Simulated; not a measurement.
# Na4S8Y4, a composed functional: a self-consistent calculation at fixed positions

Program: an electronic-structure code (development build), plane waves with its own PAW datasets. The cell is a known structure type with other elements put in, at an estimated volume. It was generated, and needn't be a real material.

## Input

Lengths are in Å, energies in eV and positions fractional. Keys for the starting density, mixing and convergence are left out.

```yaml
crystal:
  lattice:
    - [13.742431, 0.0, 0.0]
    - [0.0, 4.066853, 0.0]
    - [0.0, 0.0, 6.426142]
  atoms:
    - { symbol: Na, position: [0.4465, 0.25, 0.3919] }
    - { symbol: Na, position: [0.0535, 0.75, 0.8919] }
    - { symbol: Na, position: [0.9465, 0.25, 0.1081] }
    - { symbol: Na, position: [0.5535, 0.75, 0.6081] }
    - { symbol: S, position: [0.4623, 0.25, 0.7597] }
    - { symbol: S, position: [0.0377, 0.75, 0.2597] }
    - { symbol: S, position: [0.9623, 0.25, 0.7403] }
    - { symbol: S, position: [0.5377, 0.75, 0.2403] }
    - { symbol: "Y", position: [0.13488, 0.25, 0.4925] }
    - { symbol: "Y", position: [0.36512, 0.75, 0.9925] }
    - { symbol: "Y", position: [0.63488, 0.25, 0.0075] }
    - { symbol: "Y", position: [0.86512, 0.75, 0.5075] }
    - { symbol: S, position: [0.2934, 0.25, 0.231] }
    - { symbol: S, position: [0.2066, 0.75, 0.731] }
    - { symbol: S, position: [0.7934, 0.25, 0.269] }
    - { symbol: S, position: [0.7066, 0.75, 0.769] }
kpoints:
  mp_grid: { grid: [2, 5, 3], shift: [0.5, 0.5, 0.5] }
magnetization:
  spin_polarized: false
scf:
  occupations: { method: fermi_dirac, width: 0.0543 }
  lower_state_search: "off"
hamiltonian:
  pseudopotentials: { kind: paw }
  xc: { exchange: r2scan, correlation: pbe }
basis:
  ecutwfc: 500
```

## Result

- Free energy: -28669.0933 eV per cell, -1791.8183 eV per atom (its zero depends on the PAW datasets)
- Energy extrapolated to zero smearing: -28669.0933 eV per cell
- Valence electrons: 128
- k-points at the start of the run: 6
- Spin: not polarised

Electrons near each atom are the smooth valence density's integral over a sphere (radii in Å: Na 1.40, S 1.32, Y 1.40). The spheres may overlap, only waves up to 11 Å⁻¹ are summed, and the values aren't ionic charges.

| Atom | Electrons |
|---|---|
| Na 1 | 8.73 |
| Na 2 | 8.73 |
| Na 3 | 8.73 |
| Na 4 | 8.73 |
| S 5 | 5.50 |
| S 6 | 5.50 |
| S 7 | 5.50 |
| S 8 | 5.50 |
| Y 9 | 8.70 |
| Y 10 | 8.70 |
| Y 11 | 8.70 |
| Y 12 | 8.70 |
| S 13 | 5.48 |
| S 14 | 5.48 |
| S 15 | 5.48 |
| S 16 | 5.48 |

Long-wave Fourier components of the smooth valence density, as its integral over the cell times exp(-iG·r), in electrons:

| h k l | d, Å | Re | Im |
|---|---|---|---|
| 2 0 0 | 6.871 | 22.0 | 0.00 |
| 1 0 1 | 5.821 | -0.61 | 0.00 |
| 1 0 -1 | 5.821 | -0.61 | 0.00 |
| 2 0 1 | 4.693 | 11.8 | 0.00 |
| 2 0 -1 | 4.693 | -11.8 | 0.00 |
| 3 0 1 | 3.730 | 33.5 | 0.00 |
| 3 0 -1 | 3.730 | 33.5 | 0.00 |
| 2 1 0 | 3.500 | 7.04 | 0.00 |
| 2 -1 0 | 3.500 | -7.04 | 0.00 |
| 0 1 1 | 3.437 | -18.6 | 0.00 |
| 0 1 -1 | 3.437 | 18.6 | 0.00 |
| 4 0 0 | 3.436 | -2.80 | 0.00 |
| 1 1 1 | 3.334 | 22.7 | 0.00 |
| 1 1 -1 | 3.334 | 22.7 | 0.00 |

This state isn't known to be the ground state.
